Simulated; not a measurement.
# RhNd, PBE: a self-consistent calculation at fixed positions

Program: an electronic-structure code (development build), plane waves with its own PAW datasets. The cell is a known structure type with other elements put in, then strained and with its atoms displaced. It was generated, and needn't be a real material.

## Input

Lengths are in Å, energies in eV and positions fractional. Keys for the starting density, mixing and convergence are left out.

```yaml
crystal:
  lattice:
    - [3.18693, 0.039821, 0.094002]
    - [0.039821, 3.322591, -0.018048]
    - [0.125986, -0.024189, 4.393067]
  atoms:
    - { symbol: Rh, position: [0.511376, 0.489052, 0.52365] }
    - { symbol: Nd, position: [0.947769, 0.055395, 0.966764] }
kpoints:
  mp_grid: { grid: [6, 5, 4], shift: [0.5, 0.0, 0.0] }
magnetization:
  spin_polarized: false
scf:
  occupations: { method: fermi_dirac }
  lower_state_search: "off"
hamiltonian:
  pseudopotentials: { kind: paw }
  xc: pbe
basis:
  ecutwfc: 420
```

## Result

- Free energy: -13733.1358 eV per cell, -6866.5679 eV per atom (its zero depends on the PAW datasets)
- Energy extrapolated to zero smearing: -13732.8821 eV per cell
- Valence electrons: 31
- k-points at the start of the run: 60
- Spin: not polarised

Electrons near each atom are the smooth valence density's integral over a sphere (radii in Å: Rh 1.40, Nd 1.40). The spheres may overlap, only waves up to 11 Å⁻¹ are summed, and the values aren't ionic charges.

| Atom | Electrons |
|---|---|
| Rh 1 | 16.06 |
| Nd 2 | 11.64 |

Long-wave Fourier components of the smooth valence density, as the integral over the cell of the density times exp(-iG·r), in electrons:

| h k l | d, Å | Re | Im |
|---|---|---|---|
| 0 0 1 | 4.387 | -4.25 | 4.02 |
| 0 1 0 | 3.322 | -4.64 | -3.34 |
| 1 0 0 | 3.182 | -4.57 | 3.08 |
| 0 1 -1 | 2.664 | 14.0 | -0.83 |
| 1 0 1 | 2.651 | 14.0 | 0.70 |
| 0 1 1 | 2.633 | 14.8 | -1.53 |
| 1 0 -1 | 2.507 | 13.9 | 1.32 |
| 1 1 0 | 2.327 | 12.6 | -0.10 |
| 1 -1 0 | 2.270 | 11.2 | 1.50 |
| 0 0 2 | 2.194 | 10.8 | -0.66 |
| 1 1 1 | 2.086 | -3.53 | 1.72 |
| 1 -1 1 | 2.058 | -4.47 | 4.62 |
| 1 1 -1 | 2.027 | -3.50 | -1.72 |
| 1 -1 -1 | 1.976 | -3.76 | 1.35 |

This state isn't known to be the ground state. Spin polarisation was switched off, and a magnetic state may lie much lower.
